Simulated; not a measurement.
# Ni3Se2, r2SCAN with spin-orbit coupling: a self-consistent calculation at fixed positions

Program: an electronic-structure code (development build), plane waves with its own PAW datasets. The cell is a known structure type with other elements put in, then strained and with its atoms displaced. It was generated, and needn't be a real material.

## Input

Lengths are in Å, energies in eV and positions fractional. Keys for the starting density, mixing and convergence are left out.

```yaml
crystal:
  lattice:
    - [4.323943, 0.016874, -0.049514]
    - [0.056489, 4.471624, 0.002312]
    - [-0.009741, 0.043517, 4.376605]
  atoms:
    - { symbol: Ni, position: [0.511319, 0.265087, 0.750994] }
    - { symbol: Ni, position: [0.715231, 0.507844, 0.230742] }
    - { symbol: Ni, position: [0.263764, 0.738848, 0.487011] }
    - { symbol: Se, position: [0.234325, 0.267444, 0.242125] }
    - { symbol: Se, position: [0.730114, 0.744686, 0.754385] }
kpoints:
  mp_grid: { grid: [4, 4, 4], shift: [0.0, 0.0, 0.0] }
magnetization:
  noncollinear: true
  spin_orbit: true
scf:
  occupations: { method: cold, width: 0.0122 }
hamiltonian:
  pseudopotentials: { kind: paw_fr }
  xc: r2scan
basis:
  ecutwfc: 500
```

## Result

- Free energy: -28481.7962 eV per cell, -5696.3592 eV per atom (its zero depends on the PAW datasets)
- Energy extrapolated to zero smearing: -28481.7962 eV per cell
- Valence electrons: 86
- k-points at the start of the run: 36
- Spin: spinor wavefunctions, with every site's spin moment under 0.01 μB

Electrons near each atom are the smooth valence density's integral over a sphere (radii in Å: Ni 1.38, Se 1.40). The spheres may overlap, only waves up to 11 Å⁻¹ are summed, and the values aren't ionic charges.

| Atom | Electrons |
|---|---|
| Ni 1 | 17.64 |
| Ni 2 | 17.78 |
| Ni 3 | 17.65 |
| Se 4 | 15.18 |
| Se 5 | 15.24 |

Long-wave Fourier components of the smooth valence density, as its integral over the cell times exp(-iG·r), in electrons:

| h k l | d, Å | Re | Im |
|---|---|---|---|
| 0 1 0 | 4.471 | -20.1 | 0.88 |
| 0 0 1 | 4.376 | -12.5 | -1.15 |
| 1 0 0 | 4.323 | -20.6 | 0.76 |
| 0 1 1 | 3.144 | -7.34 | -0.70 |
| 1 1 0 | 3.134 | -3.57 | -1.86 |
| 0 1 -1 | 3.111 | 5.72 | -27.3 |
| 1 0 -1 | 3.097 | 11.4 | 28.2 |
| 1 -1 0 | 3.082 | 12.1 | -21.6 |
| 1 0 1 | 3.054 | -9.77 | 1.97 |
| 1 1 -1 | 2.551 | 10.0 | -0.32 |
| 1 1 1 | 2.545 | -35.8 | -2.17 |
| 1 -1 -1 | 2.541 | 11.6 | -1.61 |
| 1 -1 1 | 2.500 | 15.0 | -5.15 |
| 0 2 0 | 2.236 | -28.2 | 0.73 |

This state isn't known to be the ground state.
